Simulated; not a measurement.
# KAg2PSe4, PBE: a self-consistent calculation at fixed positions

Program: an electronic-structure code (development build), plane waves with its own PAW datasets. The cell is a known structure type with other elements put in, then strained and with its atoms displaced. It was generated, and needn't be a real material.

## Input

Lengths are in Å, energies in eV and positions fractional. Keys for the starting density, mixing and convergence are left out.

```yaml
crystal:
  lattice:
    - [-3.364999, 3.411915, 4.167891]
    - [3.360207, -3.349906, 4.113538]
    - [3.414067, 3.398975, -4.117437]
  atoms:
    - { symbol: K, position: [0.499931, 0.482516, 0.003754] }
    - { symbol: Ag, position: [0.759436, 0.240041, 0.51751] }
    - { symbol: Ag, position: [0.249357, 0.762112, 0.519879] }
    - { symbol: P, position: [0.005846, 0.996639, 0.013787] }
    - { symbol: Se, position: [0.324683, 0.336007, 0.361895] }
    - { symbol: Se, position: [0.670934, 0.042257, 0.015355] }
    - { symbol: Se, position: [0.96478, 0.942571, 0.633185] }
    - { symbol: Se, position: [0.044326, 0.657671, 0.005941] }
kpoints:
  mp_grid: { grid: [4, 4, 4], shift: [0.0, 0.5, 0.0] }
magnetization:
  spin_polarized: false
scf:
  occupations: { method: fermi_dirac }
  lower_state_search: "off"
hamiltonian:
  pseudopotentials: { kind: paw }
  xc: pbe
basis:
  ecutwfc: 420
```

## Result

- Free energy: -39353.4070 eV per cell, -4919.1759 eV per atom (its zero depends on the PAW datasets)
- Energy extrapolated to zero smearing: -39353.4066 eV per cell
- Valence electrons: 116
- k-points at the start of the run: 32
- Spin: not polarised

Electrons near each atom are the smooth valence density's integral over a sphere (radii in Å: K 1.40, Ag 1.40, P 1.39, Se 1.40). The spheres may overlap, only waves up to 11 Å⁻¹ are summed, and the values aren't ionic charges.

| Atom | Electrons |
|---|---|
| K 1 | 7.85 |
| Ag 2 | 18.06 |
| Ag 3 | 18.12 |
| P 4 | 5.33 |
| Se 5 | 15.23 |
| Se 6 | 15.19 |
| Se 7 | 15.27 |
| Se 8 | 15.22 |

Long-wave Fourier components of the smooth valence density, as its integral over the cell times exp(-iG·r), in electrons:

| h k l | d, Å | Re | Im |
|---|---|---|---|
| 1 0 0 | 5.299 | 11.4 | -1.10 |
| 1 0 -1 | 5.246 | 7.44 | -0.81 |
| 0 1 0 | 5.240 | 10.3 | 0.24 |
| 0 1 -1 | 5.222 | 8.63 | -2.49 |
| 0 0 1 | 4.838 | -12.5 | 1.22 |
| 1 -1 0 | 4.768 | -14.4 | -0.25 |
| 1 1 -1 | 4.140 | -35.2 | -2.14 |
| 1 -1 1 | 3.405 | 4.78 | -2.66 |
| 1 -1 -1 | 3.387 | 0.14 | 2.73 |
| 1 1 0 | 3.161 | 30.7 | 37.0 |
| 2 0 -1 | 3.144 | 31.7 | -35.4 |
| 1 1 -2 | 3.131 | 26.9 | 39.9 |
| 0 2 -1 | 3.109 | 34.1 | -32.4 |
| 1 0 1 | 2.882 | -10.8 | 22.5 |

This state isn't known to be the ground state.
